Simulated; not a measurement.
# Cu2F8Na4, PBE: a self-consistent calculation at fixed positions

Program: an electronic-structure code (development build), plane waves with its own PAW datasets. The cell is strained, with displaced atoms. It was generated, and needn't be a real material.

## Input

Lengths are in Å, energies in eV and positions fractional. Keys for the starting density, mixing and convergence are left out.

```yaml
crystal:
  lattice:
    - [3.218901, 0.007162, -0.069826]
    - [0.02054, 9.416737, -0.086251]
    - [-0.360054, -0.052144, 5.519239]
  atoms:
    - { symbol: Cu, position: [0.035055, 0.994857, 0.001221] }
    - { symbol: Cu, position: [0.979877, 0.499951, 0.51184] }
    - { symbol: F, position: [0.561737, 0.455079, 0.262047] }
    - { symbol: F, position: [0.409731, 0.937721, 0.244062] }
    - { symbol: F, position: [0.432244, 0.562553, 0.763623] }
    - { symbol: F, position: [0.526259, 0.036391, 0.770806] }
    - { symbol: Na, position: [0.506462, 0.17555, 0.431711] }
    - { symbol: Na, position: [0.448626, 0.694055, 0.063625] }
    - { symbol: Na, position: [0.508954, 0.811371, 0.573274] }
    - { symbol: Na, position: [0.547587, 0.322239, 0.935371] }
    - { symbol: F, position: [0.033002, 0.173476, 0.093165] }
    - { symbol: F, position: [0.005236, 0.685418, 0.355876] }
    - { symbol: F, position: [0.006468, 0.819847, 0.872943] }
    - { symbol: F, position: [0.986338, 0.321809, 0.633424] }
kpoints:
  mp_grid: { grid: [6, 2, 3], shift: [0.0, 0.5, 0.5] }
magnetization:
  spin_polarized: false
scf:
  occupations: { method: fermi_dirac }
  lower_state_search: "off"
hamiltonian:
  pseudopotentials: { kind: paw }
  xc: pbe
basis:
  ecutwfc: 420
```

## Result

- Free energy: -25670.4181 eV per cell, -1833.6013 eV per atom (its zero depends on the PAW datasets)
- Energy extrapolated to zero smearing: -25670.2846 eV per cell
- Valence electrons: 130
- k-points at the start of the run: 18
- Spin: not polarised

Electrons near each atom are the smooth valence density's integral over a sphere (radii in Å: Cu 1.40, F 0.96, Na 1.40). The spheres may overlap, only waves up to 11 Å⁻¹ are summed, and the values aren't ionic charges.

| Atom | Electrons |
|---|---|
| Cu 1 | 19.86 |
| Cu 2 | 19.08 |
| F 3 | 6.71 |
| F 4 | 6.74 |
| F 5 | 6.70 |
| F 6 | 6.72 |
| Na 7 | 8.32 |
| Na 8 | 8.65 |
| Na 9 | 8.47 |
| Na 10 | 8.43 |
| F 11 | 6.78 |
| F 12 | 6.72 |
| F 13 | 6.78 |
| F 14 | 6.75 |

Long-wave Fourier components of the smooth valence density, as the integral over the cell of the density times exp(-iG·r), in electrons:

| h k l | d, Å | Re | Im |
|---|---|---|---|
| 0 1 0 | 9.415 | 0.81 | 3.33 |
| 0 0 1 | 5.509 | 3.12 | 2.15 |
| 0 1 -1 | 4.794 | 30.1 | 1.53 |
| 0 1 1 | 4.718 | 31.7 | -0.60 |
| 0 2 0 | 4.708 | 16.7 | 1.98 |
| 0 2 -1 | 3.612 | 6.94 | -0.30 |
| 0 2 1 | 3.547 | -7.46 | 1.29 |
| 1 0 0 | 3.208 | 4.09 | -4.29 |
| 0 3 0 | 3.139 | -0.01 | -0.96 |
| 1 1 0 | 3.039 | 5.79 | -8.08 |
| 1 -1 0 | 3.033 | -6.97 | -6.67 |
| 1 0 -1 | 2.883 | 2.71 | -7.91 |
| 1 1 -1 | 2.766 | 49.0 | -0.03 |
| 0 0 2 | 2.755 | 23.9 | 0.46 |

This state isn't known to be the ground state.
